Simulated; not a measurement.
# BaMoB2O6, a composed functional: a self-consistent calculation at fixed positions

Program: an electronic-structure code (development build), plane waves with its own PAW datasets. The cell is a known structure type with other elements put in, then strained and with its atoms displaced. It was generated, and needn't be a real material.

## Input

Lengths are in Å, energies in eV and positions fractional. Keys for the starting density, mixing and convergence are left out.

```yaml
crystal:
  lattice:
    - [2.547287, 4.399946, -0.2189]
    - [-2.706131, 4.491655, 0.014976]
    - [-2.9076, 1.399708, 5.572738]
  atoms:
    - { symbol: Ba, position: [0.003563, 0.998365, 0.003691] }
    - { symbol: Mo, position: [0.500113, 0.000959, 0.503924] }
    - { symbol: B, position: [0.764875, 0.470604, 0.294574] }
    - { symbol: B, position: [0.221023, 0.541066, 0.703967] }
    - { symbol: O, position: [0.079933, 0.286071, 0.289363] }
    - { symbol: O, position: [0.633381, 0.789631, 0.288171] }
    - { symbol: O, position: [0.570424, 0.349878, 0.286857] }
    - { symbol: O, position: [0.923392, 0.713504, 0.710762] }
    - { symbol: O, position: [0.366177, 0.214733, 0.71012] }
    - { symbol: O, position: [0.424221, 0.651917, 0.707403] }
kpoints:
  mp_grid: { grid: [4, 5, 4], shift: [0.5, 0.0, 0.5] }
magnetization:
  spin_polarized: false
scf:
  occupations: { method: fermi_dirac }
  lower_state_search: "off"
hamiltonian:
  pseudopotentials: { kind: paw }
  xc: { exchange: { b88: 0.44, rpw86: 0.56 }, correlation: pbesol }
total_charge: 2
basis:
  ecutwfc: 420
```

## Result

- Free energy: -14772.2279 eV per cell, -1477.2228 eV per atom (its zero depends on the PAW datasets)
- Energy extrapolated to zero smearing: -14772.2275 eV per cell
- Valence electrons: 64
- k-points at the start of the run: 40
- Spin: not polarised

Electrons near each atom are the smooth valence density's integral over a sphere (radii in Å: Ba 1.40, Mo 1.40, B 1.15, O 0.95). The spheres may overlap, only waves up to 11 Å⁻¹ are summed, and the values aren't ionic charges.

| Atom | Electrons |
|---|---|
| Ba 1 | 7.21 |
| Mo 2 | 13.06 |
| B 3 | 4.49 |
| B 4 | 4.71 |
| O 5 | 5.83 |
| O 6 | 5.73 |
| O 7 | 5.78 |
| O 8 | 5.91 |
| O 9 | 5.71 |
| O 10 | 5.79 |

Long-wave Fourier components of the smooth valence density, as its integral over the cell times exp(-iG·r), in electrons:

| h k l | d, Å | Re | Im |
|---|---|---|---|
| 0 0 1 | 5.468 | -13.5 | 0.02 |
| 0 1 1 | 4.482 | -10.7 | 0.05 |
| 1 1 0 | 4.339 | -10.7 | 0.28 |
| 1 0 0 | 4.175 | -10.9 | -0.36 |
| 1 0 -1 | 4.080 | 6.04 | 0.09 |
| 0 1 0 | 3.912 | 5.32 | 0.12 |
| 1 1 1 | 3.827 | 5.14 | -0.34 |
| 0 1 2 | 3.145 | 21.9 | -0.38 |
| 1 1 -1 | 3.088 | 21.5 | 0.04 |
| 1 0 1 | 2.869 | 19.5 | 0.11 |
| 1 0 -2 | 2.777 | 5.00 | -0.39 |
| 0 0 2 | 2.734 | -14.2 | -0.82 |
| 1 2 1 | 2.620 | 2.38 | -0.43 |
| 1 -1 -1 | 2.617 | 2.13 | 0.38 |

This state isn't known to be the ground state.
